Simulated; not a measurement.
# Yb6As6, a composed functional: a self-consistent calculation at fixed positions

Program: an electronic-structure code (development build), plane waves with its own PAW datasets. The cell is a slab in vacuum. It was generated, and needn't be a real material.

## Input

Lengths are in Å, energies in eV and positions fractional. Keys for the starting density, mixing and convergence are left out.

```yaml
crystal:
  lattice:
    - [4.03928, 0.0, 0.0]
    - [-2.122635, 3.488626, 0.0]
    - [0.0, 0.0, 34.83818654]
  atoms:
    - { symbol: Yb, position: [0.192574, 0.752572, 0.28347789] }
    - { symbol: Yb, position: [0.592841, 0.557699, 0.38078063] }
    - { symbol: Yb, position: [0.973668, 0.145748, 0.4757755] }
    - { symbol: Yb, position: [0.294394, 0.856658, 0.5817727] }
    - { symbol: Yb, position: [0.7592, 0.635213, 0.67360823] }
    - { symbol: Yb, position: [0.07199, 0.277207, 0.75601486] }
    - { symbol: As, position: [0.521802, 0.436066, 0.24398515] }
    - { symbol: As, position: [0.003318, 0.195168, 0.35013334] }
    - { symbol: As, position: [0.274552, 0.87178, 0.43759796] }
    - { symbol: As, position: [0.649173, 0.500209, 0.52238125] }
    - { symbol: As, position: [0.03516, 0.147267, 0.6265897] }
    - { symbol: As, position: [0.446599, 0.908834, 0.72098505] }
kpoints:
  mp_grid: { grid: [5, 5, 1], shift: [0.0, 0.5, 0.0] }
magnetization:
  spin_polarized: false
scf:
  occupations: { method: gaussian, width: 0.0401 }
  lower_state_search: "off"
hamiltonian:
  pseudopotentials: { kind: paw }
  xc:
    exchange: { pbe: { weight: 1.0, kappa: 0.66, mu: 0.1222 } }
    correlation: pbe
efield:
  axis: 3
  dipole_correction: true
  amplitude: 0.264
basis:
  ecutwfc: 420
```

## Result

- Free energy: -110793.8635 eV per cell, -9232.8220 eV per atom (its zero depends on the PAW datasets)
- Energy extrapolated to zero smearing: -110793.8550 eV per cell
- Valence electrons: 234
- k-points at the start of the run: 13
- Spin: not polarised

Electrons near each atom are the smooth valence density's integral over a sphere (radii in Å: Yb 1.40, As 1.40). The spheres may overlap, only waves up to 11 Å⁻¹ are summed, and the values aren't ionic charges.

| Atom | Electrons |
|---|---|
| Yb 1 | 22.06 |
| Yb 2 | 22.35 |
| Yb 3 | 22.24 |
| Yb 4 | 22.07 |
| Yb 5 | 22.23 |
| Yb 6 | 22.26 |
| As 7 | 13.95 |
| As 8 | 14.38 |
| As 9 | 14.22 |
| As 10 | 14.03 |
| As 11 | 14.38 |
| As 12 | 14.48 |

Long-wave Fourier components of the smooth valence density, as its integral over the cell times exp(-iG·r), in electrons:

| h k l | d, Å | Re | Im |
|---|---|---|---|
| 0 0 1 | 34.838 | -127 | 8.26 |
| 0 0 2 | 17.419 | -31.0 | 1.63 |
| 0 0 3 | 11.613 | 38.6 | -12.5 |
| 0 0 4 | 8.710 | 26.3 | 7.89 |
| 0 0 5 | 6.968 | -13.5 | -1.55 |
| 0 0 6 | 5.806 | -27.5 | 4.21 |
| 0 0 7 | 4.977 | 0.45 | -5.19 |
| 0 0 8 | 4.355 | 38.4 | 6.66 |
| 0 0 9 | 3.871 | -14.4 | -25.3 |
| 1 -1 0 | 3.540 | 19.2 | 2.40 |
| 1 -1 1 | 3.522 | -28.6 | 2.19 |
| 1 -1 -1 | 3.522 | 2.40 | 5.66 |
| 0 1 0 | 3.489 | -2.90 | 10.2 |
| 0 0 10 | 3.484 | -20.6 | 45.8 |

This state isn't known to be the ground state.
